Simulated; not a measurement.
# Eu2P4Ti, r2SCAN: a self-consistent calculation at fixed positions

Program: an electronic-structure code (development build), plane waves with its own PAW datasets. The cell is a known structure type with other elements put in, at an estimated volume. It was generated, and needn't be a real material.

## Input

Lengths are in Å, energies in eV and positions fractional. Keys for the starting density, mixing and convergence are left out.

```yaml
crystal:
  lattice:
    - [0.0, 4.311043, 0.0]
    - [4.311043, 0.0, 0.0]
    - [2.155521, 2.155521, -6.880492]
  atoms:
    - { symbol: Eu, position: [0.356, 0.356, 0.288] }
    - { symbol: Eu, position: [0.644, 0.644, 0.712] }
    - { symbol: P, position: [0.5, 0.0, 0.0] }
    - { symbol: P, position: [0.0, 0.5, 0.0] }
    - { symbol: Ti, position: [0.0, 0.0, 0.0] }
    - { symbol: P, position: [0.166, 0.166, 0.668] }
    - { symbol: P, position: [0.834, 0.834, 0.332] }
kpoints:
  mp_grid: { grid: [5, 5, 3], shift: [0.0, 0.0, 0.5] }
magnetization:
  spin_polarized: false
scf:
  occupations: { method: fermi_dirac }
hamiltonian:
  pseudopotentials: { kind: paw }
  xc: r2scan
basis:
  ecutwfc: 500
```

## Result

- Free energy: -23091.8680 eV per cell, -3298.8383 eV per atom (its zero depends on the PAW datasets)
- Energy extrapolated to zero smearing: -23091.7610 eV per cell
- Valence electrons: 66
- k-points at the start of the run: 38 (the crystal's symmetry wasn't imposed)
- Spin: not polarised

Electrons near each atom are the smooth valence density's integral over a sphere (radii in Å: Eu 1.40, P 1.39, Ti 1.40). The spheres may overlap, only waves up to 11 Å⁻¹ are summed, and the values aren't ionic charges.

| Atom | Electrons |
|---|---|
| Eu 1 | 14.79 |
| Eu 2 | 14.79 |
| P 3 | 5.05 |
| P 4 | 5.05 |
| Ti 5 | 12.40 |
| P 6 | 4.67 |
| P 7 | 4.67 |

Long-wave Fourier components of the smooth valence density, as its integral over the cell times exp(-iG·r), in electrons:

| h k l | d, Å | Re | Im |
|---|---|---|---|
| 0 0 1 | 6.880 | 7.88 | 0.00 |
| 0 1 0 | 4.114 | -2.86 | 0.00 |
| 1 0 0 | 4.114 | -2.86 | 0.00 |
| 0 1 1 | 4.114 | -2.86 | 0.00 |
| 1 0 1 | 4.114 | -2.86 | 0.00 |
| 0 0 2 | 3.440 | -8.42 | 0.00 |
| 0 1 -1 | 3.141 | 21.8 | 0.00 |
| 1 0 -1 | 3.141 | 21.8 | 0.00 |
| 0 1 2 | 3.141 | 21.8 | 0.00 |
| 1 0 2 | 3.141 | 21.8 | 0.00 |
| 1 -1 0 | 3.048 | 27.0 | 0.00 |
| 1 1 1 | 3.048 | 27.0 | 0.00 |
| 1 1 0 | 2.787 | -1.88 | 0.00 |
| 1 -1 1 | 2.787 | -1.88 | 0.00 |

This state isn't known to be the ground state.
